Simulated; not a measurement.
# Tb2Li8, PBE: a self-consistent calculation at fixed positions

Program: an electronic-structure code (development build), plane waves with its own PAW datasets. The cell is disordered. It was generated, and needn't be a real material.

## Input

Lengths are in Å, energies in eV and positions fractional. Keys for the starting density, mixing and convergence are left out.

```yaml
crystal:
  lattice:
    - [5.422245, -0.16817, 1.017525]
    - [0.379151, 6.163015, 0.104651]
    - [-0.015996, -0.374854, 5.830667]
  atoms:
    - { symbol: Tb, position: [0.270245, 0.568964, 0.063] }
    - { symbol: Tb, position: [0.58985, 0.145569, 0.759635] }
    - { symbol: Li, position: [0.072509, 0.023022, 0.871204] }
    - { symbol: Li, position: [0.663641, 0.853631, 0.180042] }
    - { symbol: Li, position: [0.735884, 0.683504, 0.771995] }
    - { symbol: Li, position: [0.10363, 0.449348, 0.573101] }
    - { symbol: Li, position: [0.389471, 0.762057, 0.55616] }
    - { symbol: Li, position: [0.872623, 0.229968, 0.297164] }
    - { symbol: Li, position: [0.318128, 0.132729, 0.319816] }
    - { symbol: Li, position: [0.987352, 0.863732, 0.433428] }
kpoints:
  mp_grid: { grid: [4, 3, 3], shift: [0.0, 0.5, 0.0] }
magnetization:
  spin_polarized: false
scf:
  occupations: { method: fermi_dirac }
  lower_state_search: "off"
hamiltonian:
  pseudopotentials: { kind: paw }
  xc: pbe
basis:
  ecutwfc: 420
```

## Result

- Free energy: -21512.0471 eV per cell, -2151.2047 eV per atom (its zero depends on the PAW datasets)
- Energy extrapolated to zero smearing: -21511.1183 eV per cell
- Valence electrons: 62
- k-points at the start of the run: 19
- Spin: not polarised

Electrons near each atom are the smooth valence density's integral over a sphere (radii in Å: Tb 1.40, Li 1.40). The spheres may overlap, only waves up to 11 Å⁻¹ are summed, and the values aren't ionic charges.

| Atom | Electrons |
|---|---|
| Tb 1 | 16.86 |
| Tb 2 | 16.88 |
| Li 3 | 2.69 |
| Li 4 | 2.74 |
| Li 5 | 2.76 |
| Li 6 | 2.71 |
| Li 7 | 2.78 |
| Li 8 | 2.66 |
| Li 9 | 2.74 |
| Li 10 | 2.80 |

Long-wave Fourier components of the smooth valence density, as its integral over the cell times exp(-iG·r), in electrons:

| h k l | d, Å | Re | Im |
|---|---|---|---|
| 0 1 0 | 6.163 | -0.27 | -2.82 |
| 0 0 1 | 5.735 | 10.2 | 8.20 |
| 1 0 0 | 5.421 | -11.4 | -7.11 |
| 1 0 1 | 4.364 | -15.9 | -20.1 |
| 0 1 -1 | 4.317 | -20.0 | -6.15 |
| 1 1 0 | 4.159 | 4.10 | 22.7 |
| 0 1 1 | 4.089 | 0.23 | 13.9 |
| 1 -1 0 | 3.987 | -14.0 | 10.7 |
| 1 0 -1 | 3.619 | 7.71 | 0.91 |
| 1 -1 1 | 3.573 | 8.62 | 1.09 |
| 1 1 1 | 3.549 | -1.28 | 6.87 |
| 1 1 -1 | 3.210 | 12.8 | 12.6 |
| 0 2 0 | 3.082 | 2.17 | -19.6 |
| 1 -1 -1 | 3.039 | -10.3 | 17.4 |

This state isn't known to be the ground state.
